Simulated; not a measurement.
# Ta2S4Sn2, LDA: a self-consistent calculation at fixed positions

Program: an electronic-structure code (development build), plane waves with its own PAW datasets. The cell is a crystal's, with a point defect. It was generated, and needn't be a real material.

## Input

Lengths are in Å, energies in eV and positions fractional. Keys for the starting density, mixing and convergence are left out.

```yaml
crystal:
  lattice:
    - [1.62588, 2.862433, -0.029642]
    - [-1.623407, 2.861005, 0.000798]
    - [-0.160599, -0.087858, 17.076585]
  atoms:
    - { symbol: Ta, position: [0.347789, 0.361664, 0.25026] }
    - { symbol: Ta, position: [0.652707, 0.703875, 0.747753] }
    - { symbol: S, position: [0.971053, 0.018518, 0.163727] }
    - { symbol: Sn, position: [0.976751, 0.031843, 0.65858] }
    - { symbol: S, position: [0.000528, 0.994311, 0.344755] }
    - { symbol: S, position: [0.048485, 0.952291, 0.848922] }
    - { symbol: Sn, position: [0.007895, 0.041825, 0.002366] }
    - { symbol: S, position: [0.12666, 0.916603, 0.503953] }
kpoints:
  mp_grid: { grid: [6, 6, 1], shift: [0.0, 0.5, 0.0] }
magnetization:
  spin_polarized: false
scf:
  occupations: { method: fermi_dirac }
  lower_state_search: "off"
hamiltonian:
  pseudopotentials: { kind: paw }
  xc: lda
basis:
  ecutwfc: 420
```

## Result

- Free energy: -34603.4287 eV per cell, -4325.4286 eV per atom (its zero depends on the PAW datasets)
- Energy extrapolated to zero smearing: -34603.3420 eV per cell
- Valence electrons: 78
- k-points at the start of the run: 18
- Spin: not polarised

Electrons near each atom are the smooth valence density's integral over a sphere (radii in Å: Ta 1.40, S 1.32, Sn 1.40). The spheres may overlap, only waves up to 11 Å⁻¹ are summed, and the values aren't ionic charges.

| Atom | Electrons |
|---|---|
| Ta 1 | 11.55 |
| Ta 2 | 11.80 |
| S 3 | 5.66 |
| Sn 4 | 12.91 |
| S 5 | 5.44 |
| S 6 | 5.41 |
| Sn 7 | 12.18 |
| S 8 | 4.88 |

Long-wave Fourier components of the smooth valence density, as the integral over the cell of the density times exp(-iG·r), in electrons:

| h k l | d, Å | Re | Im |
|---|---|---|---|
| 0 0 1 | 17.074 | 3.32 | 6.36 |
| 0 0 2 | 8.537 | -16.9 | -7.33 |
| 0 0 3 | 5.691 | 14.3 | 1.64 |
| 0 0 4 | 4.268 | 17.2 | 5.39 |
| 0 0 5 | 3.415 | 3.68 | -6.11 |
| 1 1 0 | 2.862 | 19.1 | -2.09 |
| 0 0 6 | 2.846 | 11.8 | -1.37 |
| 1 1 -1 | 2.827 | -8.99 | -3.46 |
| 1 0 0 | 2.826 | 16.6 | -1.06 |
| 0 1 0 | 2.825 | 18.1 | -0.62 |
| 1 1 1 | 2.818 | 13.6 | 0.63 |
| 1 0 -1 | 2.798 | 13.0 | -3.85 |
| 0 1 1 | 2.792 | -7.34 | 4.14 |
| 0 1 -1 | 2.782 | 12.5 | -8.40 |

This state isn't known to be the ground state.
